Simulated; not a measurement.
# ReSCr3, r2SCAN: a self-consistent calculation at fixed positions

Program: an electronic-structure code (development build), plane waves with its own PAW datasets. The system is an isolated atom, molecule or cluster in a periodic box.

## Input

Lengths are in Å, energies in eV and positions fractional. Keys for the starting density, mixing and convergence are left out.

```yaml
crystal:
  lattice:
    - [14.981391, 0.0, 0.0]
    - [0.0, 14.688288, 0.0]
    - [0.0, 0.0, 15.439806]
  atoms:
    - { symbol: Re, position: [0.613028848, 0.59646708, 0.624518196], spin: 2 }
    - { symbol: S, position: [0.525087244, 0.541574592, 0.515192034] }
    - { symbol: Cr, position: [0.581122135, 0.520152769, 0.375481804], spin: 3 }
    - { symbol: Cr, position: [0.386971152, 0.605306881, 0.478622875], spin: 3 }
    - { symbol: Cr, position: [0.465763223, 0.394693119, 0.53380041], spin: 3 }
kpoints:
  mp_grid: { grid: [1, 1, 1], shift: [0.0, 0.0, 0.0] }
magnetization:
  spin_polarized: true
scf:
  occupations: { method: gaussian, width: 0.0315 }
hamiltonian:
  pseudopotentials: { kind: paw }
  xc: r2scan
basis:
  ecutwfc: 500
```

## Result

- Free energy: -21921.0126 eV per cell, -4384.2025 eV per atom (its zero depends on the PAW datasets)
- Energy extrapolated to zero smearing: -21921.0124 eV per cell
- Valence electrons: 63
- k-points at the start of the run: 1
- Spin: collinear
- Total spin moment of the cell: about 9.0 μB

Electrons near each atom are the smooth valence density's integral over a sphere (radii in Å: Re 1.40, S 1.32, Cr 1.40). The spheres may overlap, only waves up to 11 Å⁻¹ are summed, and the values aren't ionic charges. The spin moments are the program's own, from other spheres that don't overlap.

| Atom | Electrons | Spin moment, μB |
|---|---|---|
| Re 1 | 13.21 | 2.41 |
| S 2 | 5.65 | -0.07 |
| Cr 3 | 12.87 | 3.87 |
| Cr 4 | 12.87 | 3.88 |
| Cr 5 | 12.90 | -3.91 |

Long-wave Fourier components of the smooth valence density, as its integral over the cell times exp(-iG·r), in electrons:

| h k l | d, Å | Re | Im |
|---|---|---|---|
| 0 0 1 | 15.440 | -52.9 | 2.40 |
| 1 0 0 | 14.981 | -52.6 | 5.25 |
| 0 1 0 | 14.688 | -52.8 | 11.4 |
| 1 0 1 | 10.752 | 41.8 | -2.03 |
| 1 0 -1 | 10.752 | 47.1 | 0.68 |
| 0 1 1 | 10.642 | 42.1 | -8.67 |
| 0 1 -1 | 10.642 | 45.9 | -8.08 |
| 1 1 0 | 10.488 | 41.3 | -12.9 |
| 1 -1 0 | 10.488 | 47.0 | 1.42 |
| 1 1 1 | 8.676 | -33.8 | 2.24 |
| 1 1 -1 | 8.676 | -38.3 | 11.1 |
| 1 -1 1 | 8.676 | -37.8 | 0.59 |
| 1 -1 -1 | 8.676 | -38.6 | -6.99 |
| 0 0 2 | 7.720 | 29.9 | -3.54 |

This state isn't known to be the ground state.
